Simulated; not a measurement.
# FCs, r2SCAN with spin-orbit coupling: a self-consistent calculation at fixed positions

Program: an electronic-structure code (development build), plane waves with its own PAW datasets. The cell is a known structure type with other elements put in, at an estimated volume. It was generated, and needn't be a real material.

## Input

Lengths are in Å, energies in eV and positions fractional. Keys for the starting density, mixing and convergence are left out.

```yaml
crystal:
  lattice:
    - [0.0, 4.326337, 0.0]
    - [4.326337, 0.0, 0.0]
    - [2.163168, 2.163168, -3.480176]
  atoms:
    - { symbol: F, position: [0.5, 0.5, 0.0] }
    - { symbol: Cs, position: [0.0, 0.0, 0.0] }
kpoints:
  mp_grid: { grid: [5, 5, 5], shift: [0.0, 0.0, 0.5] }
magnetization:
  noncollinear: true
  spin_orbit: true
scf:
  occupations: { method: methfessel_paxton, width: 0.0829 }
hamiltonian:
  pseudopotentials: { kind: paw_fr }
  xc: r2scan
basis:
  ecutwfc: 500
```

## Result

- Free energy: -6485.4817 eV per cell, -3242.7409 eV per atom (its zero depends on the PAW datasets)
- Energy extrapolated to zero smearing: -6485.4817 eV per cell
- Valence electrons: 16
- k-points at the start of the run: 125 (the crystal's symmetry wasn't imposed)
- Spin: spinor wavefunctions, with every site's spin moment under 0.01 μB

Electrons near each atom are the smooth valence density's integral over a sphere (radii in Å: F 0.96, Cs 1.40). The spheres may overlap, only waves up to 11 Å⁻¹ are summed, and the values aren't ionic charges.

| Atom | Electrons |
|---|---|
| F 1 | 6.68 |
| Cs 2 | 6.68 |

Long-wave Fourier components of the smooth valence density, as the integral over the cell of the density times exp(-iG·r), in electrons:

| h k l | d, Å | Re | Im |
|---|---|---|---|
| 0 1 0 | 3.674 | -1.97 | 0.00 |
| 1 0 0 | 3.674 | -1.97 | 0.00 |
| 0 1 1 | 3.674 | -1.97 | 0.00 |
| 1 0 1 | 3.674 | -1.97 | 0.00 |
| 0 0 1 | 3.480 | 9.99 | 0.00 |
| 1 -1 0 | 3.059 | 8.83 | 0.00 |
| 1 1 1 | 3.059 | 8.83 | 0.00 |
| 1 1 0 | 2.298 | 5.93 | 0.00 |
| 1 -1 1 | 2.298 | 5.93 | 0.00 |
| 1 -1 -1 | 2.298 | 5.93 | 0.00 |
| 1 1 2 | 2.298 | 5.93 | 0.00 |
| 0 2 1 | 2.163 | 5.33 | 0.00 |
| 2 0 1 | 2.163 | 5.33 | 0.00 |
| 0 1 -1 | 2.045 | -3.34 | 0.00 |

This state isn't known to be the ground state.
